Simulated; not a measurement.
# Si4Cu4V5, a composed functional: a self-consistent calculation at fixed positions

Program: an electronic-structure code (development build), plane waves with its own PAW datasets. The cell is a known structure type with other elements put in, at an estimated volume. It was generated, and needn't be a real material.

## Input

Lengths are in Å, energies in eV and positions fractional. Keys for the starting density, mixing and convergence are left out.

```yaml
crystal:
  lattice:
    - [0.0, 0.0, 3.549605]
    - [5.023513, -5.023513, 1.774803]
    - [5.023513, 5.023513, -1.774803]
  atoms:
    - { symbol: Si, position: [0.2481, 0.1923, 0.6885] }
    - { symbol: Si, position: [0.4404, 0.3115, 0.1923] }
    - { symbol: Si, position: [0.7519, 0.8077, 0.3115] }
    - { symbol: Si, position: [0.5596, 0.6885, 0.8077] }
    - { symbol: Cu, position: [0.39695, 0.68469, 0.47859] }
    - { symbol: Cu, position: [0.08164, 0.52141, 0.68469] }
    - { symbol: Cu, position: [0.60305, 0.31531, 0.52141] }
    - { symbol: Cu, position: [0.91836, 0.47859, 0.31531] }
    - { symbol: V, position: [0.12863, 0.06713, 0.32439] }
    - { symbol: V, position: [0.19576, 0.67561, 0.06713] }
    - { symbol: V, position: [0.87137, 0.93287, 0.67561] }
    - { symbol: V, position: [0.80424, 0.32439, 0.93287] }
    - { symbol: V, position: [0.5, 0.0, 0.0] }
kpoints:
  mp_grid: { grid: [5, 3, 3], shift: [0.5, 0.0, 0.0] }
magnetization:
  spin_polarized: false
scf:
  occupations: { method: methfessel_paxton, width: 0.1105 }
  lower_state_search: "off"
hamiltonian:
  pseudopotentials: { kind: paw }
  xc: { exchange: { b88: 0.73, rpbe: 0.27 }, correlation: pbesol }
basis:
  ecutwfc: 420
```

## Result

- Free energy: -43728.7457 eV per cell, -3363.7497 eV per atom (its zero depends on the PAW datasets)
- Energy extrapolated to zero smearing: -43728.7449 eV per cell
- Valence electrons: 157
- k-points at the start of the run: 23
- Spin: not polarised

Electrons near each atom are the smooth valence density's integral over a sphere (radii in Å: Si 1.40, Cu 1.40, V 1.40). The spheres may overlap, only waves up to 11 Å⁻¹ are summed, and the values aren't ionic charges.

| Atom | Electrons |
|---|---|
| Si 1 | 3.78 |
| Si 2 | 3.78 |
| Si 3 | 3.78 |
| Si 4 | 3.78 |
| Cu 5 | 19.08 |
| Cu 6 | 19.08 |
| Cu 7 | 19.08 |
| Cu 8 | 19.08 |
| V 9 | 12.05 |
| V 10 | 12.05 |
| V 11 | 12.05 |
| V 12 | 12.05 |
| V 13 | 12.10 |

Long-wave Fourier components of the smooth valence density, as its integral over the cell times exp(-iG·r), in electrons:

| h k l | d, Å | Re | Im |
|---|---|---|---|
| 0 0 1 | 7.104 | -27.3 | 0.00 |
| 0 1 0 | 7.104 | -27.3 | 0.00 |
| 0 1 1 | 5.024 | 18.7 | 0.00 |
| 0 1 -1 | 5.024 | 18.7 | 0.00 |
| 0 0 2 | 3.552 | 14.7 | 0.00 |
| 0 2 0 | 3.552 | 14.7 | 0.00 |
| 1 0 0 | 3.347 | 9.03 | 0.00 |
| 1 0 -1 | 3.347 | 9.03 | 0.00 |
| 1 1 0 | 3.347 | 9.03 | 0.00 |
| 1 1 -1 | 3.347 | 9.03 | 0.00 |
| 0 1 -2 | 3.177 | -6.81 | 0.00 |
| 0 2 -1 | 3.177 | 12.5 | 0.00 |
| 0 1 2 | 3.177 | 12.5 | 0.00 |
| 0 2 1 | 3.177 | -6.81 | 0.00 |

This state isn't known to be the ground state.
